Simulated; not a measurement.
# RhZn, a composed functional: a self-consistent calculation at fixed positions

Program: an electronic-structure code (development build), plane waves with its own PAW datasets. The cell is a crystal's, with a point defect. It was generated, and needn't be a real material.

## Input

Lengths are in Å, energies in eV and positions fractional. Keys for the starting density, mixing and convergence are left out.

```yaml
crystal:
  lattice:
    - [2.862346, -0.006522, -0.009834]
    - [-0.006522, 2.926634, -0.020503]
    - [-0.009834, -0.020503, 2.885924]
  atoms:
    - { symbol: Rh, position: [0.989225, 0.995709, 0.940857] }
    - { symbol: Zn, position: [0.469582, 0.51888, 0.540659] }
kpoints:
  mp_grid: { grid: [6, 6, 6], shift: [0.5, 0.0, 0.5] }
magnetization:
  spin_polarized: false
scf:
  occupations: { method: gaussian, width: 0.0979 }
  lower_state_search: "off"
hamiltonian:
  pseudopotentials: { kind: paw }
  xc: { exchange: r2scan, correlation: pbesol }
basis:
  ecutwfc: 500
```

## Result

- Free energy: -9754.0866 eV per cell, -4877.0433 eV per atom (its zero depends on the PAW datasets)
- Energy extrapolated to zero smearing: -9754.0852 eV per cell
- Valence electrons: 29
- k-points at the start of the run: 108
- Spin: not polarised

Electrons near each atom are the smooth valence density's integral over a sphere (radii in Å: Rh 1.40, Zn 1.40). The spheres may overlap, only waves up to 11 Å⁻¹ are summed, and the values aren't ionic charges.

| Atom | Electrons |
|---|---|
| Rh 1 | 16.72 |
| Zn 2 | 12.12 |

Long-wave Fourier components of the smooth valence density, as its integral over the cell times exp(-iG·r), in electrons:

| h k l | d, Å | Re | Im |
|---|---|---|---|
| 0 1 0 | 2.926 | 2.24 | 1.28 |
| 0 0 1 | 2.886 | 1.69 | 5.92 |
| 1 0 0 | 2.862 | 2.23 | -0.87 |
| 0 1 -1 | 2.069 | 13.1 | -1.48 |
| 1 -1 0 | 2.051 | 13.1 | 2.27 |
| 1 1 0 | 2.042 | 13.3 | 1.12 |
| 0 1 1 | 2.040 | 12.4 | 0.30 |
| 1 0 -1 | 2.039 | 12.4 | 0.74 |
| 1 0 1 | 2.025 | 12.6 | 2.49 |
| 1 1 -1 | 1.678 | -0.44 | -3.10 |
| 1 -1 1 | 1.676 | -0.95 | 1.66 |
| 1 -1 -1 | 1.668 | 0.01 | -4.47 |
| 1 1 1 | 1.655 | -1.03 | 3.12 |
| 0 2 0 | 1.463 | 8.08 | -0.92 |

This state isn't known to be the ground state.
